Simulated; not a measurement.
# Y2Pd4, PBE: a self-consistent calculation at fixed positions

Program: an electronic-structure code (development build), plane waves with its own PAW datasets. The cell is a known structure type with other elements put in, then strained and with its atoms displaced. It was generated, and needn't be a real material.

## Input

Lengths are in Å, energies in eV and positions fractional. Keys for the starting density, mixing and convergence are left out.

```yaml
crystal:
  lattice:
    - [0.036345, 3.781681, 3.760349]
    - [3.719881, -0.032654, 3.829348]
    - [3.654102, 3.784902, 0.033125]
  atoms:
    - { symbol: "Y", position: [0.961901, 0.940924, 0.030268] }
    - { symbol: "Y", position: [0.279136, 0.224568, 0.221095] }
    - { symbol: Pd, position: [0.64371, 0.600545, 0.638659] }
    - { symbol: Pd, position: [0.122938, 0.65199, 0.667812] }
    - { symbol: Pd, position: [0.562221, 0.631263, 0.124978] }
    - { symbol: Pd, position: [0.633783, 0.144242, 0.589495] }
kpoints:
  mp_grid: { grid: [4, 4, 4], shift: [0.0, 0.0, 0.5] }
magnetization:
  spin_polarized: false
scf:
  occupations: { method: fermi_dirac }
  lower_state_search: "off"
hamiltonian:
  pseudopotentials: { kind: paw }
  xc: pbe
basis:
  ecutwfc: 420
```

## Result

- Free energy: -35592.2653 eV per cell, -5932.0442 eV per atom (its zero depends on the PAW datasets)
- Energy extrapolated to zero smearing: -35592.2181 eV per cell
- Valence electrons: 94
- k-points at the start of the run: 32
- Spin: not polarised

Electrons near each atom are the smooth valence density's integral over a sphere (radii in Å: Y 1.40, Pd 1.40). The spheres may overlap, only waves up to 11 Å⁻¹ are summed, and the values aren't ionic charges.

| Atom | Electrons |
|---|---|
| Y 1 | 9.09 |
| Y 2 | 9.01 |
| Pd 3 | 17.57 |
| Pd 4 | 17.58 |
| Pd 5 | 17.59 |
| Pd 6 | 17.51 |

Long-wave Fourier components of the smooth valence density, as its integral over the cell times exp(-iG·r), in electrons:

| h k l | d, Å | Re | Im |
|---|---|---|---|
| 0 1 0 | 4.392 | -13.0 | 15.1 |
| 1 1 1 | 4.342 | -13.1 | -8.97 |
| 0 0 1 | 4.289 | -9.91 | 12.5 |
| 1 0 0 | 4.285 | -15.8 | 12.1 |
| 1 0 1 | 3.799 | -2.26 | -0.70 |
| 1 1 0 | 3.777 | 8.54 | 4.46 |
| 0 1 1 | 3.668 | -5.36 | 0.25 |
| 0 1 -1 | 2.691 | 8.68 | 9.92 |
| 1 2 1 | 2.668 | 5.14 | 1.66 |
| 2 1 1 | 2.666 | 6.24 | 15.7 |
| 1 -1 0 | 2.649 | 7.39 | -3.10 |
| 1 1 2 | 2.629 | 6.40 | -3.61 |
| 1 0 -1 | 2.596 | 8.78 | -9.72 |
| 1 -1 1 | 2.299 | 21.1 | -10.8 |

This state isn't known to be the ground state.
